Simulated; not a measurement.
# Sn8Pt2Li2, r2SCAN: a self-consistent calculation at fixed positions

Program: an electronic-structure code (development build), plane waves with its own PAW datasets. The cell is a known structure type with other elements put in, then strained and with its atoms displaced. It was generated, and needn't be a real material.

## Input

Lengths are in Å, energies in eV and positions fractional. Keys for the starting density, mixing and convergence are left out.

```yaml
crystal:
  lattice:
    - [-0.016836, 6.511202, -0.077006]
    - [6.614383, -0.016836, -0.002701]
    - [3.30105, 3.312089, -5.612015]
  atoms:
    - { symbol: Sn, position: [0.686968, 0.532595, 0.260059] }
    - { symbol: Sn, position: [0.527415, 0.97873, 0.311294] }
    - { symbol: Sn, position: [0.963048, 0.184305, 0.32776] }
    - { symbol: Sn, position: [0.234813, 0.733646, 0.278934] }
    - { symbol: Sn, position: [0.813782, 0.332382, 0.702171] }
    - { symbol: Sn, position: [0.953514, 0.782462, 0.731831] }
    - { symbol: Sn, position: [0.4724, 0.939522, 0.733003] }
    - { symbol: Sn, position: [0.328417, 0.522539, 0.664021] }
    - { symbol: Pt, position: [0.213629, 0.298088, 0.512279] }
    - { symbol: Pt, position: [0.710937, 0.760572, 0.503286] }
    - { symbol: Li, position: [0.029529, 0.007231, 0.985884] }
    - { symbol: Li, position: [0.427065, 0.4733, 0.027111] }
kpoints:
  mp_grid: { grid: [3, 3, 3], shift: [0.5, 0.0, 0.5] }
magnetization:
  spin_polarized: false
scf:
  occupations: { method: cold, width: 0.2182 }
  lower_state_search: "off"
hamiltonian:
  pseudopotentials: { kind: paw }
  xc: r2scan
basis:
  ecutwfc: 500
```

## Result

- Free energy: -73789.6985 eV per cell, -6149.1415 eV per atom (its zero depends on the PAW datasets)
- Energy extrapolated to zero smearing: -73789.6996 eV per cell
- Valence electrons: 154
- k-points at the start of the run: 14
- Spin: not polarised

Electrons near each atom are the smooth valence density's integral over a sphere (radii in Å: Sn 1.40, Pt 1.40, Li 1.40). The spheres may overlap, only waves up to 11 Å⁻¹ are summed, and the values aren't ionic charges.

| Atom | Electrons |
|---|---|
| Sn 1 | 12.40 |
| Sn 2 | 12.75 |
| Sn 3 | 12.41 |
| Sn 4 | 12.50 |
| Sn 5 | 12.47 |
| Sn 6 | 12.33 |
| Sn 7 | 12.48 |
| Sn 8 | 12.76 |
| Pt 9 | 17.39 |
| Pt 10 | 17.71 |
| Li 11 | 2.77 |
| Li 12 | 2.80 |

Long-wave Fourier components of the smooth valence density, as its integral over the cell times exp(-iG·r), in electrons:

| h k l | d, Å | Re | Im |
|---|---|---|---|
| 0 1 1 | 5.690 | 3.43 | -2.92 |
| 0 1 0 | 5.685 | -4.06 | 12.2 |
| 1 0 1 | 5.679 | 2.50 | 3.97 |
| 0 0 1 | 5.571 | -50.4 | 1.41 |
| 1 0 0 | 5.564 | -4.84 | 3.95 |
| 1 -1 0 | 4.652 | 5.08 | 18.8 |
| 1 1 1 | 4.628 | 7.57 | -4.09 |
| 1 -1 1 | 3.599 | -11.0 | -17.5 |
| 1 1 2 | 3.591 | -16.3 | 6.63 |
| 1 -1 -1 | 3.543 | -15.7 | -19.0 |
| 1 1 0 | 3.530 | -11.6 | -10.4 |
| 0 2 1 | 3.307 | -0.75 | -9.19 |
| 1 0 2 | 3.259 | -0.74 | -3.86 |
| 2 0 1 | 3.255 | -4.65 | 9.48 |

This state isn't known to be the ground state.
